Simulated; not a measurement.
# As2, PBE: a self-consistent calculation at fixed positions

Program: an electronic-structure code (development build), plane waves with its own PAW datasets. The system is an isolated atom, molecule or cluster in a periodic box.

## Input

Lengths are in Å, energies in eV and positions fractional. Keys for the starting density, mixing and convergence are left out.

```yaml
crystal:
  lattice:
    - [10.739192, 0.0, 0.0]
    - [0.0, 9.194656, 0.0]
    - [0.0, 0.0, 9.346536]
  atoms:
    - { symbol: As, position: [0.807677, 0.404755, 0.699114] }
    - { symbol: As, position: [0.981574, 0.334405, 0.81291] }
kpoints:
  mp_grid: { grid: [1, 1, 1], shift: [0.0, 0.0, 0.0] }
magnetization:
  spin_polarized: false
scf:
  occupations: { method: fermi_dirac }
  lower_state_search: "off"
hamiltonian:
  pseudopotentials: { kind: paw }
  xc: pbe
basis:
  ecutwfc: 420
```

## Result

- Free energy: -9710.3608 eV per cell, -4855.1804 eV per atom (its zero depends on the PAW datasets)
- Energy extrapolated to zero smearing: -9710.3608 eV per cell
- Valence electrons: 30
- k-points at the start of the run: 1
- Spin: not polarised

Electrons near each atom are the smooth valence density's integral over a sphere (radii in Å: As 1.40). The spheres may overlap, only waves up to 11 Å⁻¹ are summed, and the values aren't ionic charges.

| Atom | Electrons |
|---|---|
| As 1 | 13.80 |
| As 2 | 13.80 |

Long-wave Fourier components of the smooth valence density, as its integral over the cell times exp(-iG·r), in electrons:

| h k l | d, Å | Re | Im |
|---|---|---|---|
| 1 0 0 | 10.739 | 19.5 | 15.2 |
| 0 0 1 | 9.347 | 1.01 | 26.7 |
| 0 1 0 | 9.195 | -18.9 | -20.3 |
| 1 0 1 | 7.050 | -9.99 | 13.9 |
| 1 0 -1 | 7.050 | 17.4 | -20.6 |
| 1 1 0 | 6.984 | -2.31 | -25.8 |
| 1 -1 0 | 6.984 | -19.5 | 3.10 |
| 0 1 1 | 6.555 | 18.9 | -19.0 |
| 0 1 -1 | 6.555 | -17.2 | 14.9 |
| 1 1 1 | 5.595 | 20.2 | -2.57 |
| 1 1 -1 | 5.595 | -26.1 | 1.34 |
| 1 -1 1 | 5.595 | -2.21 | -11.2 |
| 1 -1 -1 | 5.595 | 2.86 | 23.8 |
| 2 0 0 | 5.370 | 2.93 | 11.7 |

This state isn't known to be the ground state.
